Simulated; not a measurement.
# Re4Yb2, PBE +U: a self-consistent calculation at fixed positions

Program: an electronic-structure code (development build), plane waves with its own PAW datasets. The cell is a known structure type with other elements put in, at an estimated volume. It was generated, and needn't be a real material.

## Input

Lengths are in Å, energies in eV and positions fractional. Keys for the starting density, mixing and convergence are left out.

```yaml
crystal:
  lattice:
    - [0.0, 6.81460797, 0.0]
    - [3.40730399, 0.0, 0.0]
    - [1.70365149, 1.70365149, -4.24925395]
  atoms:
    - { symbol: Re, position: [0.1625, 0.325, 0.35] }
    - { symbol: Re, position: [0.6625, 0.325, 0.35] }
    - { symbol: Re, position: [0.3375, 0.675, 0.65] }
    - { symbol: Re, position: [0.8375, 0.675, 0.65] }
    - { symbol: Yb, position: [0.0, 0.0, 0.0] }
    - { symbol: Yb, position: [0.5, 0.0, 0.0] }
kpoints:
  mp_grid: { grid: [3, 6, 4], shift: [0.0, 0.0, 0.0] }
magnetization:
  spin_polarized: true
scf:
  occupations: { method: fermi_dirac, width: 0.0186 }
hamiltonian:
  pseudopotentials: { kind: paw }
  xc: pbe
  hubbard:
    projectors: all-electron-ortho-atomic
    sites: [{ species: Yb, l: f, u_eff: 5.48 }]
basis:
  ecutwfc: 420
```

## Result

- Free energy: -71055.5211 eV per cell, -11842.5869 eV per atom (its zero depends on the PAW datasets)
- Energy extrapolated to zero smearing: -71055.5178 eV per cell
- Valence electrons: 108
- k-points at the start of the run: 38
- Spin: collinear, with every site's spin moment under 0.01 μB

Electrons near each atom are the smooth valence density's integral over a sphere (radii in Å: Re 1.40, Yb 1.40). The spheres may overlap, only waves up to 11 Å⁻¹ are summed, and the values aren't ionic charges.

| Atom | Electrons |
|---|---|
| Re 1 | 13.78 |
| Re 2 | 13.78 |
| Re 3 | 13.78 |
| Re 4 | 13.78 |
| Yb 5 | 22.77 |
| Yb 6 | 22.77 |

Long-wave Fourier components of the smooth valence density, as its integral over the cell times exp(-iG·r), in electrons:

| h k l | d, Å | Re | Im |
|---|---|---|---|
| 0 0 1 | 4.249 | 13.3 | 0.00 |
| 2 0 0 | 3.163 | 18.3 | 0.00 |
| 0 1 0 | 3.163 | 18.3 | 0.00 |
| 0 1 1 | 3.163 | 18.3 | 0.00 |
| 2 0 1 | 3.163 | 18.3 | 0.00 |
| 2 1 1 | 2.409 | 53.2 | 0.00 |
| 2 -1 0 | 2.409 | 53.2 | 0.00 |
| 2 0 -1 | 2.178 | 46.6 | 0.00 |
| 0 1 2 | 2.178 | 46.6 | 0.00 |
| 0 1 -1 | 2.178 | 46.6 | 0.00 |
| 2 0 2 | 2.178 | 46.6 | 0.00 |
| 0 0 2 | 2.125 | 19.4 | 0.00 |
| 2 -1 -1 | 2.096 | 13.4 | 0.00 |
| 2 1 0 | 2.096 | 13.4 | 0.00 |

This state isn't known to be the ground state.
